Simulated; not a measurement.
# Tl3Gd, a composed functional: a self-consistent calculation at fixed positions

Program: an electronic-structure code (development build), plane waves with its own PAW datasets. The cell is a known structure type with other elements put in, at an estimated volume. It was generated, and needn't be a real material.

## Input

Lengths are in Å, energies in eV and positions fractional. Keys for the starting density, mixing and convergence are left out.

```yaml
crystal:
  lattice:
    - [4.786966, 0.0, 0.0]
    - [0.0, 4.786966, 0.0]
    - [0.0, 0.0, 4.786966]
  atoms:
    - { symbol: Tl, position: [0.0, 0.5, 0.5] }
    - { symbol: Tl, position: [0.5, 0.0, 0.5] }
    - { symbol: Tl, position: [0.5, 0.5, 0.0] }
    - { symbol: Gd, position: [0.0, 0.0, 0.0] }
kpoints:
  mp_grid: { grid: [4, 4, 4], shift: [0.5, 0.5, 0.5] }
magnetization:
  spin_polarized: false
scf:
  occupations: { method: fermi_dirac }
  lower_state_search: standard
hamiltonian:
  pseudopotentials: { kind: paw }
  xc: { exchange: r2scan, correlation: pbe }
basis:
  ecutwfc: 500
```

## Result

- Free energy: -43708.7790 eV per cell, -10927.1947 eV per atom (its zero depends on the PAW datasets)
- Energy extrapolated to zero smearing: -43708.7125 eV per cell
- Valence electrons: 57
- k-points at the start of the run: 32 (the crystal's symmetry wasn't imposed)
- Spin: not polarised

Electrons near each atom are the smooth valence density's integral over a sphere (radii in Å: Tl 1.40, Gd 1.40). The spheres may overlap, only waves up to 11 Å⁻¹ are summed, and the values aren't ionic charges.

| Atom | Electrons |
|---|---|
| Tl 1 | 11.31 |
| Tl 2 | 11.31 |
| Tl 3 | 11.31 |
| Gd 4 | 15.83 |

Long-wave Fourier components of the smooth valence density, as its integral over the cell times exp(-iG·r), in electrons:

| h k l | d, Å | Re | Im |
|---|---|---|---|
| 0 0 1 | 4.787 | 4.19 | 0.00 |
| 0 1 0 | 4.787 | 4.19 | 0.00 |
| 1 0 0 | 4.787 | 4.19 | 0.00 |
| 0 1 1 | 3.385 | 3.69 | 0.00 |
| 0 1 -1 | 3.385 | 3.68 | 0.00 |
| 1 0 1 | 3.385 | 3.69 | 0.00 |
| 1 0 -1 | 3.385 | 3.68 | 0.00 |
| 1 1 0 | 3.385 | 3.69 | 0.00 |
| 1 -1 0 | 3.385 | 3.68 | 0.00 |
| 1 1 1 | 2.764 | 28.6 | 0.00 |
| 1 1 -1 | 2.764 | 28.6 | 0.00 |
| 1 -1 1 | 2.764 | 28.6 | 0.00 |
| 1 -1 -1 | 2.764 | 28.6 | 0.00 |
| 0 0 2 | 2.393 | 24.0 | 0.00 |

This state isn't known to be the ground state.
